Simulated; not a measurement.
# In2Sb4S8Cl2, LDA: a self-consistent calculation at fixed positions

Program: an electronic-structure code (development build), plane waves with its own PAW datasets. The cell is a slab in vacuum. It was generated, and needn't be a real material.

## Input

Lengths are in Å, energies in eV and positions fractional. Keys for the starting density, mixing and convergence are left out.

```yaml
crystal:
  lattice:
    - [10.2378, 0.0, 0.0]
    - [-4.899488, 10.355479, 0.0]
    - [0.0, 0.0, 21.04353497]
  atoms:
    - { symbol: In, position: [0.838259, 0.608019, 0.57461549] }
    - { symbol: In, position: [0.068148, 0.470253, 0.50621122] }
    - { symbol: Sb, position: [0.688841, 0.789715, 0.44223382] }
    - { symbol: Sb, position: [0.291373, 0.23477, 0.44952018] }
    - { symbol: Sb, position: [0.640935, 0.105226, 0.5016644] }
    - { symbol: Sb, position: [0.256742, 0.929454, 0.571931] }
    - { symbol: S, position: [0.452798, 0.169352, 0.55961018] }
    - { symbol: S, position: [0.472585, 0.879236, 0.49229975] }
    - { symbol: S, position: [0.831895, 0.008429, 0.42903087] }
    - { symbol: S, position: [0.182572, 0.01303, 0.46109296] }
    - { symbol: S, position: [0.787904, 0.797977, 0.54695344] }
    - { symbol: S, position: [0.099496, 0.228213, 0.52139084] }
    - { symbol: Cl, position: [0.650062, 0.484361, 0.46346271] }
    - { symbol: Cl, position: [0.339694, 0.53877, 0.41506153] }
    - { symbol: S, position: [0.892465, 0.410656, 0.58493848] }
    - { symbol: S, position: [0.053122, 0.650654, 0.47875383] }
kpoints:
  mp_grid: { grid: [2, 2, 1], shift: [0.0, 0.0, 0.0] }
magnetization:
  spin_polarized: false
scf:
  occupations: { method: fermi_dirac }
hamiltonian:
  pseudopotentials: { kind: paw }
  xc: lda
basis:
  ecutwfc: 420
efield:
  axis: 3
  dipole_correction: true
```

## Result

- Free energy: -45297.3669 eV per cell, -2831.0854 eV per atom (its zero depends on the PAW datasets)
- Energy extrapolated to zero smearing: -45297.2891 eV per cell
- Valence electrons: 148
- k-points at the start of the run: 4
- Spin: not polarised

Electrons near each atom are the smooth valence density's integral over a sphere (radii in Å: In 1.40, Sb 1.40, S 1.32, Cl 1.28). The spheres may overlap, only waves up to 11 Å⁻¹ are summed, and the values aren't ionic charges.

| Atom | Electrons |
|---|---|
| In 1 | 11.30 |
| In 2 | 11.58 |
| Sb 3 | 13.02 |
| Sb 4 | 12.99 |
| Sb 5 | 12.87 |
| Sb 6 | 12.77 |
| S 7 | 5.09 |
| S 8 | 5.08 |
| S 9 | 5.18 |
| S 10 | 5.22 |
| S 11 | 5.20 |
| S 12 | 5.06 |
| Cl 13 | 6.06 |
| Cl 14 | 6.05 |
| S 15 | 5.22 |
| S 16 | 5.24 |

Long-wave Fourier components of the smooth valence density, as its integral over the cell times exp(-iG·r), in electrons:

| h k l | d, Å | Re | Im |
|---|---|---|---|
| 0 0 1 | 21.044 | -138 | 0.42 |
| 0 0 2 | 10.522 | 110 | 0.14 |
| 0 1 0 | 10.355 | 6.15 | 2.91 |
| 0 1 1 | 9.291 | -7.81 | -1.90 |
| 0 1 -1 | 9.291 | -4.89 | -1.49 |
| 1 0 0 | 9.254 | 1.37 | 2.32 |
| 1 -1 0 | 9.100 | -0.03 | -11.7 |
| 1 0 1 | 8.471 | -2.64 | 5.40 |
| 1 0 -1 | 8.471 | 0.44 | -9.74 |
| 1 -1 1 | 8.352 | 16.6 | -4.13 |
| 1 -1 -1 | 8.352 | -14.8 | 24.3 |
| 0 1 2 | 7.380 | 9.34 | -1.29 |
| 0 1 -2 | 7.380 | 3.93 | -1.91 |
| 0 0 3 | 7.014 | -72.8 | -2.14 |

This state isn't known to be the ground state.
